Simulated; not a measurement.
# BrFeBa2O6, r2SCAN +U: a self-consistent calculation at fixed positions

Program: an electronic-structure code (development build), plane waves with its own PAW datasets. The cell is a crystal's, with a point defect. It was generated, and needn't be a real material.

## Input

Lengths are in Å, energies in eV and positions fractional. Keys for the starting density, mixing and convergence are left out.

```yaml
crystal:
  lattice:
    - [-2.946006, 2.997977, 4.205068]
    - [2.943666, -2.980247, 4.190852]
    - [2.983229, 3.017469, -4.19251]
  atoms:
    - { symbol: Br, position: [0.995132, 0.000626, 0.001037] }
    - { symbol: Fe, position: [0.506549, 0.503385, 0.002533] }
    - { symbol: Ba, position: [0.746203, 0.239834, 0.498719] }
    - { symbol: Ba, position: [0.250786, 0.745136, 0.504431] }
    - { symbol: O, position: [0.251584, 0.230859, 0.477676] }
    - { symbol: O, position: [0.247773, 0.767296, 0.005872] }
    - { symbol: O, position: [0.758431, 0.773054, 0.539756] }
    - { symbol: O, position: [0.767589, 0.235958, 0.979768] }
    - { symbol: O, position: [0.222278, 0.231455, 0.987957] }
    - { symbol: O, position: [0.757278, 0.766738, 0.993096] }
kpoints:
  mp_grid: { grid: [4, 4, 4], shift: [0.0, 0.0, 0.5] }
magnetization:
  spin_polarized: false
scf:
  occupations: { method: fermi_dirac, width: 0.0406 }
  lower_state_search: "off"
hamiltonian:
  pseudopotentials: { kind: paw }
  xc: r2scan
  hubbard:
    projectors: all-electron-ortho-atomic
    sites: [{ species: Fe, l: d, u_eff: 2.49 }]
basis:
  ecutwfc: 500
```

## Result

- Free energy: -22613.3522 eV per cell, -2261.3352 eV per atom (its zero depends on the PAW datasets)
- Energy extrapolated to zero smearing: -22613.3353 eV per cell
- Valence electrons: 79
- k-points at the start of the run: 32
- Spin: not polarised

Electrons near each atom are the smooth valence density's integral over a sphere (radii in Å: Br 1.40, Fe 1.40, Ba 1.40, O 0.95). The spheres may overlap, only waves up to 11 Å⁻¹ are summed, and the values aren't ionic charges.

| Atom | Electrons |
|---|---|
| Br 1 | 6.69 |
| Fe 2 | 15.03 |
| Ba 3 | 7.33 |
| Ba 4 | 7.33 |
| O 5 | 5.59 |
| O 6 | 5.58 |
| O 7 | 5.61 |
| O 8 | 5.61 |
| O 9 | 5.60 |
| O 10 | 5.62 |

Eigenvalues of the Hubbard occupation matrices (for one spin):

- Fe 2 3d: 0.14 0.15 0.93 0.98 0.99

Long-wave Fourier components of the smooth valence density, as its integral over the cell times exp(-iG·r), in electrons:

| h k l | d, Å | Re | Im |
|---|---|---|---|
| 1 0 0 | 4.899 | -7.20 | 0.67 |
| 0 1 -1 | 4.880 | -7.23 | 0.08 |
| 1 0 -1 | 4.843 | -4.69 | 0.38 |
| 0 1 0 | 4.840 | -5.19 | 0.26 |
| 0 0 1 | 4.248 | 16.6 | 1.55 |
| 1 1 -1 | 4.198 | 16.6 | -2.29 |
| 1 -1 0 | 4.196 | 16.5 | 1.10 |
| 1 -1 1 | 3.007 | 11.5 | 0.99 |
| 1 1 0 | 2.990 | 11.7 | -1.01 |
| 1 1 -2 | 2.982 | 11.6 | -1.19 |
| 2 0 -1 | 2.973 | 11.7 | 0.16 |
| 1 -1 -1 | 2.963 | 12.0 | 0.28 |
| 0 2 -1 | 2.963 | 11.4 | 1.68 |
| 1 0 1 | 2.569 | -9.25 | 0.90 |

This state isn't known to be the ground state.
